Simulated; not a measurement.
# Nd2Cu2F2S2, PBE: a self-consistent calculation at fixed positions

Program: an electronic-structure code (development build), plane waves with its own PAW datasets. The cell is a known structure type with other elements put in, then strained and with its atoms displaced. It was generated, and needn't be a real material.

## Input

Lengths are in Å, energies in eV and positions fractional. Keys for the starting density, mixing and convergence are left out.

```yaml
crystal:
  lattice:
    - [4.051443, 0.001198, 0.035374]
    - [0.001198, 4.048802, -0.032364]
    - [0.076063, -0.069592, 8.606873]
  atoms:
    - { symbol: Nd, position: [0.239956, 0.25006, 0.136239] }
    - { symbol: Nd, position: [0.757428, 0.729093, 0.859213] }
    - { symbol: Cu, position: [0.239929, 0.756361, 0.5045] }
    - { symbol: Cu, position: [0.754651, 0.242583, 0.495045] }
    - { symbol: F, position: [0.209352, 0.759732, 0.012654] }
    - { symbol: F, position: [0.760043, 0.223917, 0.000208] }
    - { symbol: S, position: [0.26724, 0.252655, 0.670112] }
    - { symbol: S, position: [0.765412, 0.739921, 0.313767] }
kpoints:
  mp_grid: { grid: [5, 5, 2], shift: [0.5, 0.0, 0.5] }
magnetization:
  spin_polarized: false
scf:
  occupations: { method: fermi_dirac }
  lower_state_search: "off"
hamiltonian:
  pseudopotentials: { kind: paw }
  xc: pbe
basis:
  ecutwfc: 420
```

## Result

- Free energy: -31337.7541 eV per cell, -3917.2193 eV per atom (its zero depends on the PAW datasets)
- Energy extrapolated to zero smearing: -31337.1145 eV per cell
- Valence electrons: 92
- k-points at the start of the run: 25
- Spin: not polarised

Electrons near each atom are the smooth valence density's integral over a sphere (radii in Å: Nd 1.40, Cu 1.40, F 0.96, S 1.32). The spheres may overlap, only waves up to 11 Å⁻¹ are summed, and the values aren't ionic charges.

| Atom | Electrons |
|---|---|
| Nd 1 | 11.68 |
| Nd 2 | 11.65 |
| Cu 3 | 18.32 |
| Cu 4 | 18.31 |
| F 5 | 6.79 |
| F 6 | 6.79 |
| S 7 | 5.32 |
| S 8 | 5.30 |

Long-wave Fourier components of the smooth valence density, as its integral over the cell times exp(-iG·r), in electrons:

| h k l | d, Å | Re | Im |
|---|---|---|---|
| 0 0 1 | 8.605 | -11.8 | -0.62 |
| 0 0 2 | 4.303 | 37.0 | -1.51 |
| 1 0 0 | 4.051 | 4.36 | 0.23 |
| 0 1 0 | 4.048 | 1.26 | 0.00 |
| 1 0 1 | 3.690 | -4.72 | -0.56 |
| 0 1 -1 | 3.686 | 6.03 | 0.84 |
| 0 1 1 | 3.641 | -7.22 | -0.59 |
| 1 0 -1 | 3.641 | 6.71 | 1.15 |
| 1 0 2 | 2.976 | -16.6 | -0.49 |
| 0 1 -2 | 2.972 | 17.1 | 0.20 |
| 0 1 2 | 2.925 | -11.2 | -1.71 |
| 1 0 -2 | 2.924 | 21.9 | -0.55 |
| 0 0 3 | 2.868 | -24.2 | -1.13 |
| 1 1 0 | 2.865 | 21.7 | 1.61 |

This state isn't known to be the ground state.
